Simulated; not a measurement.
# Sb8Au4, r2SCAN: a self-consistent calculation at fixed positions

Program: an electronic-structure code (development build), plane waves with its own PAW datasets. The cell is a known structure type with other elements put in, then strained and with its atoms displaced. It was generated, and needn't be a real material.

## Input

Lengths are in Å, energies in eV and positions fractional. Keys for the starting density, mixing and convergence are left out.

```yaml
crystal:
  lattice:
    - [2.216706, 3.784574, 0.012003]
    - [-4.421091, -0.007119, 0.004333]
    - [-0.015589, 0.058865, 15.893037]
  atoms:
    - { symbol: Sb, position: [0.962962, 0.973236, 4.4e-05] }
    - { symbol: Sb, position: [0.979303, 0.972751, 0.497021] }
    - { symbol: Sb, position: [0.686327, 0.349734, 0.108363] }
    - { symbol: Sb, position: [0.30596, 0.676792, 0.608703] }
    - { symbol: Sb, position: [0.680898, 0.346335, 0.384823] }
    - { symbol: Sb, position: [0.325592, 0.654404, 0.887695] }
    - { symbol: Au, position: [0.676387, 0.319008, 0.65841] }
    - { symbol: Au, position: [0.34847, 0.674554, 0.163285] }
    - { symbol: Au, position: [0.646449, 0.344156, 0.839309] }
    - { symbol: Au, position: [0.333186, 0.70193, 0.338168] }
    - { symbol: Sb, position: [0.989015, 0.963749, 0.255238] }
    - { symbol: Sb, position: [0.003546, 0.996869, 0.751735] }
kpoints:
  mp_grid: { grid: [5, 5, 2], shift: [0.5, 0.5, 0.0] }
magnetization:
  spin_polarized: false
scf:
  occupations: { method: methfessel_paxton, width: 0.0271 }
  lower_state_search: "off"
hamiltonian:
  pseudopotentials: { kind: paw }
  xc: r2scan
basis:
  ecutwfc: 500
```

## Result

- Free energy: -104643.1900 eV per cell, -8720.2658 eV per atom (its zero depends on the PAW datasets)
- Energy extrapolated to zero smearing: -104643.1899 eV per cell
- Valence electrons: 196
- k-points at the start of the run: 26
- Spin: not polarised

Electrons near each atom are the smooth valence density's integral over a sphere (radii in Å: Sb 1.40, Au 1.40). The spheres may overlap, only waves up to 11 Å⁻¹ are summed, and the values aren't ionic charges.

| Atom | Electrons |
|---|---|
| Sb 1 | 13.05 |
| Sb 2 | 13.04 |
| Sb 3 | 13.22 |
| Sb 4 | 13.27 |
| Sb 5 | 13.29 |
| Sb 6 | 13.26 |
| Au 7 | 18.11 |
| Au 8 | 18.08 |
| Au 9 | 18.12 |
| Au 10 | 18.18 |
| Sb 11 | 13.13 |
| Sb 12 | 13.07 |

Long-wave Fourier components of the smooth valence density, as its integral over the cell times exp(-iG·r), in electrons:

| h k l | d, Å | Re | Im |
|---|---|---|---|
| 0 0 1 | 15.893 | -0.50 | -0.82 |
| 0 0 2 | 7.946 | -21.2 | 1.92 |
| 0 0 3 | 5.298 | 1.32 | 1.38 |
| 0 0 4 | 3.973 | -32.6 | -3.91 |
| 1 -1 0 | 3.822 | -10.3 | -4.49 |
| 0 1 0 | 3.811 | -5.52 | 8.51 |
| 1 0 0 | 3.781 | -5.09 | 4.36 |
| 1 -1 1 | 3.718 | 20.9 | 3.45 |
| 1 -1 -1 | 3.714 | -10.4 | 0.52 |
| 0 1 1 | 3.711 | 18.1 | -2.15 |
| 0 1 -1 | 3.702 | -24.9 | 0.61 |
| 1 0 1 | 3.684 | -16.7 | 1.86 |
| 1 0 -1 | 3.672 | 11.2 | 1.11 |
| 1 -1 2 | 3.447 | 10.5 | 6.40 |

This state isn't known to be the ground state.
